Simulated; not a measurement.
# K2F4, PBE: a self-consistent calculation at fixed positions

Program: an electronic-structure code (development build), plane waves with its own PAW datasets. The cell is a known structure type with other elements put in, then strained and with its atoms displaced. It was generated, and needn't be a real material.

## Input

Lengths are in Å, energies in eV and positions fractional. Keys for the starting density, mixing and convergence are left out.

```yaml
crystal:
  lattice:
    - [5.316882, 0.104366, 0.024966]
    - [0.104366, 5.304934, -0.007513]
    - [0.016482, -0.00496, 3.600463]
  atoms:
    - { symbol: K, position: [0.989163, 0.992935, 0.988844] }
    - { symbol: K, position: [0.499549, 0.493778, 0.507389] }
    - { symbol: F, position: [0.304404, 0.302956, 0.004815] }
    - { symbol: F, position: [0.197073, 0.801129, 0.485301] }
    - { symbol: F, position: [0.692387, 0.682292, 0.003942] }
    - { symbol: F, position: [0.808054, 0.195738, 0.503507] }
kpoints:
  mp_grid: { grid: [4, 4, 5], shift: [0.0, 0.0, 0.0] }
magnetization:
  spin_polarized: false
scf:
  occupations: { method: fermi_dirac }
  lower_state_search: "off"
hamiltonian:
  pseudopotentials: { kind: paw }
  xc: pbe
basis:
  ecutwfc: 420
```

## Result

- Free energy: -6305.9323 eV per cell, -1050.9887 eV per atom (its zero depends on the PAW datasets)
- Energy extrapolated to zero smearing: -6305.7082 eV per cell
- Valence electrons: 46
- k-points at the start of the run: 42
- Spin: not polarised

Electrons near each atom are the smooth valence density's integral over a sphere (radii in Å: K 1.40, F 0.96). The spheres may overlap, only waves up to 11 Å⁻¹ are summed, and the values aren't ionic charges.

| Atom | Electrons |
|---|---|
| K 1 | 8.08 |
| K 2 | 8.11 |
| F 3 | 6.53 |
| F 4 | 6.54 |
| F 5 | 6.54 |
| F 6 | 6.56 |

Long-wave Fourier components of the smooth valence density, as its integral over the cell times exp(-iG·r), in electrons:

| h k l | d, Å | Re | Im |
|---|---|---|---|
| 1 0 0 | 5.314 | -0.05 | 0.35 |
| 0 1 0 | 5.302 | -0.59 | -0.14 |
| 1 1 0 | 3.829 | 15.2 | 0.35 |
| 1 -1 0 | 3.682 | 14.5 | -0.26 |
| 0 0 1 | 3.600 | 0.02 | -0.06 |
| 1 0 1 | 2.994 | 2.04 | 0.46 |
| 0 1 -1 | 2.983 | 2.02 | 0.12 |
| 0 1 1 | 2.974 | 3.11 | 0.34 |
| 1 0 -1 | 2.968 | 3.27 | 0.26 |
| 2 0 0 | 2.657 | -6.45 | 0.73 |
| 0 2 0 | 2.651 | -6.27 | -0.09 |
| 1 1 1 | 2.629 | -17.5 | 0.32 |
| 1 1 -1 | 2.617 | -17.4 | -0.42 |
| 1 -1 1 | 2.585 | 17.3 | 0.20 |

This state isn't known to be the ground state.
